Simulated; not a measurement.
# YSi2Os2, RPBE with spin-orbit coupling: a self-consistent calculation at fixed positions

Program: an electronic-structure code (development build), plane waves with its own PAW datasets. The cell is a known structure type with other elements put in, at an estimated volume. It was generated, and needn't be a real material.

## Input

Lengths are in Å, energies in eV and positions fractional. Keys for the starting density, mixing and convergence are left out.

```yaml
crystal:
  lattice:
    - [0.0, 4.155189, 0.0]
    - [4.155189, 0.0, 0.0]
    - [2.077595, 2.077595, -4.900358]
  atoms:
    - { symbol: "Y", position: [0.0, 0.0, 0.0] }
    - { symbol: Si, position: [0.375, 0.375, 0.25] }
    - { symbol: Si, position: [0.625, 0.625, 0.75] }
    - { symbol: Os, position: [0.75, 0.25, 0.5] }
    - { symbol: Os, position: [0.25, 0.75, 0.5] }
kpoints:
  mp_grid: { grid: [5, 5, 4], shift: [0.0, 0.0, 0.5] }
magnetization:
  noncollinear: true
  spin_orbit: true
scf:
  occupations: { method: fermi_dirac }
hamiltonian:
  pseudopotentials: { kind: paw_fr }
  xc: rpbe
basis:
  ecutwfc: 420
```

## Result

- Free energy: -27991.3402 eV per cell, -5598.2680 eV per atom (its zero depends on the PAW datasets)
- Energy extrapolated to zero smearing: -27991.2863 eV per cell
- Valence electrons: 51
- k-points at the start of the run: 30
- Spin: spinor wavefunctions, with every site's spin moment under 0.01 μB

Electrons near each atom are the smooth valence density's integral over a sphere (radii in Å: Y 1.40, Si 1.40, Os 1.40). The spheres may overlap, only waves up to 11 Å⁻¹ are summed, and the values aren't ionic charges.

| Atom | Electrons |
|---|---|
| Y 1 | 8.85 |
| Si 2 | 4.06 |
| Si 3 | 4.06 |
| Os 4 | 15.09 |
| Os 5 | 15.09 |

Long-wave Fourier components of the smooth valence density, as its integral over the cell times exp(-iG·r), in electrons:

| h k l | d, Å | Re | Im |
|---|---|---|---|
| 0 0 1 | 4.900 | -17.7 | 0.00 |
| 0 1 1 | 3.826 | 4.07 | 0.00 |
| 1 0 1 | 3.826 | 4.07 | 0.00 |
| 0 1 0 | 3.826 | 4.07 | 0.00 |
| 1 0 0 | 3.826 | 4.07 | 0.00 |
| 1 1 1 | 2.938 | -10.7 | 0.00 |
| 1 -1 0 | 2.938 | -10.7 | 0.00 |
| 0 1 2 | 2.568 | 5.18 | 0.00 |
| 0 1 -1 | 2.568 | 5.18 | 0.00 |
| 1 0 2 | 2.568 | 5.18 | 0.00 |
| 1 0 -1 | 2.568 | 5.18 | 0.00 |
| 1 1 0 | 2.520 | 18.9 | 0.00 |
| 1 1 2 | 2.520 | 18.9 | 0.00 |
| 1 -1 1 | 2.520 | 18.9 | 0.00 |

This state isn't known to be the ground state.
